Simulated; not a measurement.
# Os2TbGe2, PBE: a self-consistent calculation at fixed positions

Program: an electronic-structure code (development build), plane waves with its own PAW datasets. The cell is a known structure type with other elements put in, then strained and with its atoms displaced. It was generated, and needn't be a real material.

## Input

Lengths are in Å, energies in eV and positions fractional. Keys for the starting density, mixing and convergence are left out.

```yaml
crystal:
  lattice:
    - [0.020226, 4.30044, -0.01038]
    - [4.223348, 0.020226, 0.000703]
    - [2.120964, 2.17248, -5.00544]
  atoms:
    - { symbol: Os, position: [0.734207, 0.212347, 0.493254] }
    - { symbol: Os, position: [0.251405, 0.745463, 0.502222] }
    - { symbol: Tb, position: [0.03199, 0.066488, 0.976027] }
    - { symbol: Ge, position: [0.369065, 0.353808, 0.304126] }
    - { symbol: Ge, position: [0.605511, 0.638336, 0.760579] }
kpoints:
  mp_grid: { grid: [5, 5, 4], shift: [0.5, 0.5, 0.0] }
magnetization:
  spin_polarized: false
scf:
  occupations: { method: fermi_dirac }
  lower_state_search: "off"
hamiltonian:
  pseudopotentials: { kind: paw }
  xc: pbe
basis:
  ecutwfc: 420
```

## Result

- Free energy: -41298.2098 eV per cell, -8259.6420 eV per atom (its zero depends on the PAW datasets)
- Energy extrapolated to zero smearing: -41297.7727 eV per cell
- Valence electrons: 79
- k-points at the start of the run: 51
- Spin: not polarised

Electrons near each atom are the smooth valence density's integral over a sphere (radii in Å: Os 1.40, Tb 1.40, Ge 1.40). The spheres may overlap, only waves up to 11 Å⁻¹ are summed, and the values aren't ionic charges.

| Atom | Electrons |
|---|---|
| Os 1 | 15.17 |
| Os 2 | 15.11 |
| Tb 3 | 16.87 |
| Ge 4 | 13.99 |
| Ge 5 | 13.54 |

Long-wave Fourier components of the smooth valence density, as its integral over the cell times exp(-iG·r), in electrons:

| h k l | d, Å | Re | Im |
|---|---|---|---|
| 0 0 1 | 5.001 | -13.8 | 2.61 |
| 1 0 1 | 3.958 | 3.29 | 0.94 |
| 1 0 0 | 3.944 | -3.88 | -4.14 |
| 0 1 0 | 3.891 | 1.16 | -5.66 |
| 0 1 1 | 3.890 | -4.54 | -1.44 |
| 1 1 1 | 3.027 | 12.0 | -10.8 |
| 1 -1 0 | 2.999 | 12.3 | 5.18 |
| 1 0 2 | 2.641 | 23.8 | -4.21 |
| 1 0 -1 | 2.629 | 23.4 | 0.27 |
| 0 1 -1 | 2.617 | 22.4 | -2.27 |
| 0 1 2 | 2.616 | 26.2 | -6.20 |
| 1 1 2 | 2.594 | 21.0 | 0.98 |
| 1 1 0 | 2.586 | 22.1 | -3.31 |
| 1 -1 1 | 2.576 | 19.7 | 3.27 |

This state isn't known to be the ground state.
